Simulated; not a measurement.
# SbKF6, r2SCAN: a self-consistent calculation at fixed positions

Program: an electronic-structure code (development build), plane waves with its own PAW datasets. The cell is a known structure type with other elements put in, at an estimated volume. It was generated, and needn't be a real material.

## Input

Lengths are in Å, energies in eV and positions fractional. Keys for the starting density, mixing and convergence are left out.

```yaml
crystal:
  lattice:
    - [0.0, 4.261572, 4.261572]
    - [4.261572, 0.0, 4.261572]
    - [4.261572, 4.261572, 0.0]
  atoms:
    - { symbol: Sb, position: [0.0, 0.0, 0.0] }
    - { symbol: K, position: [0.5, 0.5, 0.5] }
    - { symbol: F, position: [0.774, 0.226, 0.226] }
    - { symbol: F, position: [0.226, 0.774, 0.226] }
    - { symbol: F, position: [0.226, 0.774, 0.774] }
    - { symbol: F, position: [0.774, 0.226, 0.774] }
    - { symbol: F, position: [0.226, 0.226, 0.774] }
    - { symbol: F, position: [0.774, 0.774, 0.226] }
kpoints:
  mp_grid: { grid: [4, 4, 4], shift: [0.0, 0.0, 0.0] }
magnetization:
  spin_polarized: false
scf:
  occupations: { method: fermi_dirac }
  lower_state_search: "off"
hamiltonian:
  pseudopotentials: { kind: paw }
  xc: r2scan
basis:
  ecutwfc: 500
```

## Result

- Free energy: -12904.0936 eV per cell, -1613.0117 eV per atom (its zero depends on the PAW datasets)
- Energy extrapolated to zero smearing: -12904.0936 eV per cell
- Valence electrons: 66
- k-points at the start of the run: 8
- Spin: not polarised

Electrons near each atom are the smooth valence density's integral over a sphere (radii in Å: Sb 1.40, K 1.40, F 0.96). The spheres may overlap, only waves up to 11 Å⁻¹ are summed, and the values aren't ionic charges.

| Atom | Electrons |
|---|---|
| Sb 1 | 13.96 |
| K 2 | 8.02 |
| F 3 | 6.76 |
| F 4 | 6.76 |
| F 5 | 6.76 |
| F 6 | 6.76 |
| F 7 | 6.76 |
| F 8 | 6.76 |

Long-wave Fourier components of the smooth valence density, as the integral over the cell of the density times exp(-iG·r), in electrons:

| h k l | d, Å | Re | Im |
|---|---|---|---|
| 0 0 1 | 4.921 | 10.3 | 0.00 |
| 0 1 0 | 4.921 | 10.3 | 0.00 |
| 1 0 0 | 4.921 | 10.3 | 0.00 |
| 1 1 1 | 4.921 | 10.3 | 0.00 |
| 0 1 1 | 4.262 | 30.2 | 0.00 |
| 1 0 1 | 4.262 | 30.2 | 0.00 |
| 1 1 0 | 4.262 | 30.2 | 0.00 |
| 0 1 -1 | 3.013 | 3.71 | 0.00 |
| 1 0 -1 | 3.013 | 3.71 | 0.00 |
| 1 1 2 | 3.013 | 3.71 | 0.00 |
| 1 2 1 | 3.013 | 3.71 | 0.00 |
| 1 -1 0 | 3.013 | 3.71 | 0.00 |
| 2 1 1 | 3.013 | 3.71 | 0.00 |
| 0 1 2 | 2.570 | 1.94 | 0.00 |

This state isn't known to be the ground state.
